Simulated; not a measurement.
# Fe3As3Mn3, PBE: a self-consistent calculation at fixed positions

Program: an electronic-structure code (development build), plane waves with its own PAW datasets. The cell is strained, with displaced atoms. It was generated, and needn't be a real material.

## Input

Lengths are in Å, energies in eV and positions fractional. Keys for the starting density, mixing and convergence are left out.

```yaml
crystal:
  lattice:
    - [6.374246, 0.007342, 0.026124]
    - [-3.180765, 5.602788, -0.007884]
    - [0.014783, 0.003384, 3.663983]
  atoms:
    - { symbol: Fe, position: [0.27143, 0.012759, 0.02154] }
    - { symbol: Fe, position: [0.742799, 0.751271, 0.959151] }
    - { symbol: Fe, position: [0.045402, 0.257839, 0.972141] }
    - { symbol: As, position: [0.344915, 0.690801, 0.006386] }
    - { symbol: As, position: [0.669417, 0.334746, 0.064309] }
    - { symbol: As, position: [0.996215, 0.018091, 0.496747] }
    - { symbol: Mn, position: [0.581859, 0.972938, 0.423155] }
    - { symbol: Mn, position: [0.397879, 0.402179, 0.474196] }
    - { symbol: Mn, position: [0.065403, 0.600442, 0.507307] }
kpoints:
  mp_grid: { grid: [3, 3, 5], shift: [0.0, 0.5, 0.0] }
magnetization:
  spin_polarized: false
scf:
  occupations: { method: fermi_dirac }
  lower_state_search: "off"
hamiltonian:
  pseudopotentials: { kind: paw }
  xc: pbe
basis:
  ecutwfc: 420
```

## Result

- Free energy: -39703.2374 eV per cell, -4411.4708 eV per atom (its zero depends on the PAW datasets)
- Energy extrapolated to zero smearing: -39702.8816 eV per cell
- Valence electrons: 138
- k-points at the start of the run: 23
- Spin: not polarised

Electrons near each atom are the smooth valence density's integral over a sphere (radii in Å: Fe 1.40, As 1.40, Mn 1.40). The spheres may overlap, only waves up to 11 Å⁻¹ are summed, and the values aren't ionic charges.

| Atom | Electrons |
|---|---|
| Fe 1 | 15.89 |
| Fe 2 | 15.74 |
| Fe 3 | 15.95 |
| As 4 | 14.66 |
| As 5 | 14.21 |
| As 6 | 14.56 |
| Mn 7 | 14.57 |
| Mn 8 | 14.39 |
| Mn 9 | 14.36 |

Long-wave Fourier components of the smooth valence density, as its integral over the cell times exp(-iG·r), in electrons:

| h k l | d, Å | Re | Im |
|---|---|---|---|
| 0 1 0 | 5.606 | 6.86 | 0.73 |
| 1 0 0 | 5.547 | 0.52 | -9.76 |
| 1 -1 0 | 5.536 | 5.84 | 7.56 |
| 0 0 1 | 3.664 | 14.4 | -8.17 |
| 1 1 0 | 3.227 | 0.38 | -3.57 |
| 1 -2 0 | 3.221 | 11.2 | 5.83 |
| 2 -1 0 | 3.187 | 9.07 | 11.2 |
| 0 1 1 | 3.070 | -4.35 | -3.89 |
| 1 0 1 | 3.068 | -3.94 | 12.1 |
| 0 1 -1 | 3.064 | 4.81 | 3.20 |
| 1 -1 1 | 3.064 | -3.76 | 2.46 |
| 1 -1 -1 | 3.047 | 3.30 | -11.9 |
| 1 0 -1 | 3.046 | -5.51 | -8.11 |
| 0 2 0 | 2.803 | 2.18 | 2.46 |

This state isn't known to be the ground state.
